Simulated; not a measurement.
# LiBa2OsO6, a composed functional +U: a self-consistent calculation at fixed positions

Program: an electronic-structure code (development build), plane waves with its own PAW datasets. The cell matches entry 1535156 of the Crystallography Open Database, at 1.026 times its volume per atom.

## Input

Lengths are in Å, energies in eV and positions fractional. Keys for the starting density, mixing and convergence are left out.

```yaml
crystal:
  lattice:
    - [0.0, 4.087261, 4.087261]
    - [4.087261, 0.0, 4.087261]
    - [4.087261, 4.087261, 0.0]
  atoms:
    - { symbol: Li, position: [0.5, 0.5, 0.5] }
    - { symbol: Ba, position: [0.25, 0.25, 0.25] }
    - { symbol: Ba, position: [0.75, 0.75, 0.75] }
    - { symbol: Os, position: [0.0, 0.0, 0.0] }
    - { symbol: O, position: [0.767, 0.233, 0.233] }
    - { symbol: O, position: [0.233, 0.767, 0.233] }
    - { symbol: O, position: [0.233, 0.767, 0.767] }
    - { symbol: O, position: [0.767, 0.233, 0.767] }
    - { symbol: O, position: [0.233, 0.233, 0.767] }
    - { symbol: O, position: [0.767, 0.767, 0.233] }
kpoints:
  mp_grid: { grid: [4, 4, 4], shift: [0.0, 0.0, 0.0] }
magnetization:
  spin_polarized: false
scf:
  occupations: { method: gaussian, width: 0.0192 }
  lower_state_search: "off"
hamiltonian:
  pseudopotentials: { kind: paw }
  xc: { exchange: r2scan, correlation: pbe }
  hubbard:
    projectors: all-electron-ortho-atomic
    sites:
      - { species: Os, l: d, u_eff: 0.92 }
      - { species: O, l: p, u_eff: 3.11 }
basis:
  ecutwfc: 500
```

## Result

- Free energy: -26938.8324 eV per cell, -2693.8832 eV per atom (its zero depends on the PAW datasets)
- Energy extrapolated to zero smearing: -26938.8320 eV per cell
- Valence electrons: 75
- k-points at the start of the run: 8
- Spin: not polarised

Electrons near each atom are the smooth valence density's integral over a sphere (radii in Å: Li 1.40, Ba 1.40, Os 1.40, O 0.95). The spheres may overlap, only waves up to 11 Å⁻¹ are summed, and the values aren't ionic charges.

| Atom | Electrons |
|---|---|
| Li 1 | 2.95 |
| Ba 2 | 7.35 |
| Ba 3 | 7.35 |
| Os 4 | 15.83 |
| O 5 | 5.75 |
| O 6 | 5.75 |
| O 7 | 5.75 |
| O 8 | 5.75 |
| O 9 | 5.75 |
| O 10 | 5.75 |

Eigenvalues of the Hubbard occupation matrices (for one spin):

- Os 4 5d: 0.48 0.48 0.58 0.58 0.58
- O 5 2p: 0.82 0.87 0.87
- O 6 2p: 0.82 0.87 0.87
- O 7 2p: 0.82 0.87 0.87
- O 8 2p: 0.82 0.87 0.87
- O 9 2p: 0.82 0.87 0.87
- O 10 2p: 0.82 0.87 0.87

Long-wave Fourier components of the smooth valence density, as its integral over the cell times exp(-iG·r), in electrons:

| h k l | d, Å | Re | Im |
|---|---|---|---|
| 0 0 1 | 4.720 | 13.2 | 0.00 |
| 0 1 0 | 4.720 | 13.2 | 0.00 |
| 1 0 0 | 4.720 | 13.2 | 0.00 |
| 1 1 1 | 4.720 | 13.2 | 0.00 |
| 0 1 1 | 4.087 | 13.3 | 0.00 |
| 1 0 1 | 4.087 | 13.3 | 0.00 |
| 1 1 0 | 4.087 | 13.3 | 0.00 |
| 1 2 1 | 2.890 | 8.05 | 0.00 |
| 2 1 1 | 2.890 | 8.05 | 0.00 |
| 0 1 -1 | 2.890 | 8.05 | 0.00 |
| 1 0 -1 | 2.890 | 8.05 | 0.00 |
| 1 1 2 | 2.890 | 8.05 | 0.00 |
| 1 -1 0 | 2.890 | 8.05 | 0.00 |
| 0 1 2 | 2.465 | 4.49 | 0.00 |

This state isn't known to be the ground state.
